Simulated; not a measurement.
# K5, r2SCAN: a self-consistent calculation at fixed positions

Program: an electronic-structure code (development build), plane waves with its own PAW datasets. The system is an isolated atom, molecule or cluster in a periodic box.

## Input

Lengths are in Å, energies in eV and positions fractional. Keys for the starting density, mixing and convergence are left out.

```yaml
crystal:
  lattice:
    - [9.441384, 0.0, 0.0]
    - [0.0, 13.338929, 0.0]
    - [0.0, 0.0, 12.905763]
  atoms:
    - { symbol: K, position: [0.502226971, 0.475882474, 0.543821635] }
    - { symbol: K, position: [0.404446691, 0.668641707, 0.388815092] }
    - { symbol: K, position: [0.490229903, 0.713729915, 0.635912121] }
    - { symbol: K, position: [0.414172381, 0.432935919, 0.295878385] }
    - { symbol: K, position: [0.595553309, 0.286270085, 0.704121615] }
kpoints:
  mp_grid: { grid: [1, 1, 1], shift: [0.0, 0.0, 0.0] }
magnetization:
  spin_polarized: false
scf:
  occupations: { method: fermi_dirac }
  lower_state_search: "off"
hamiltonian:
  pseudopotentials: { kind: paw }
  xc: r2scan
basis:
  ecutwfc: 500
```

## Result

- Free energy: -7708.0866 eV per cell, -1541.6173 eV per atom (its zero depends on the PAW datasets)
- Energy extrapolated to zero smearing: -7707.9781 eV per cell
- Valence electrons: 45
- k-points at the start of the run: 1
- Spin: not polarised

Electrons near each atom are the smooth valence density's integral over a sphere (radii in Å: K 1.40). The spheres may overlap, only waves up to 11 Å⁻¹ are summed, and the values aren't ionic charges.

| Atom | Electrons |
|---|---|
| K 1 | 7.84 |
| K 2 | 7.84 |
| K 3 | 7.82 |
| K 4 | 7.82 |
| K 5 | 7.80 |

Long-wave Fourier components of the smooth valence density, as its integral over the cell times exp(-iG·r), in electrons:

| h k l | d, Å | Re | Im |
|---|---|---|---|
| 0 1 0 | 13.339 | -24.5 | 2.71 |
| 0 0 1 | 12.906 | -25.4 | 3.25 |
| 1 0 0 | 9.441 | -36.9 | -4.60 |
| 0 1 1 | 9.275 | 18.2 | -1.97 |
| 0 1 -1 | 9.275 | 11.4 | -10.5 |
| 1 1 0 | 7.706 | 27.5 | 1.78 |
| 1 -1 0 | 7.706 | 13.5 | 7.86 |
| 1 0 1 | 7.620 | 11.0 | -0.08 |
| 1 0 -1 | 7.620 | 32.1 | 7.11 |
| 0 2 0 | 6.670 | -5.21 | 1.37 |
| 1 1 1 | 6.617 | -12.7 | 3.57 |
| 1 1 -1 | 6.617 | -20.8 | 2.58 |
| 1 -1 1 | 6.617 | -1.66 | -14.0 |
| 1 -1 -1 | 6.617 | -16.2 | -1.39 |

This state isn't known to be the ground state.
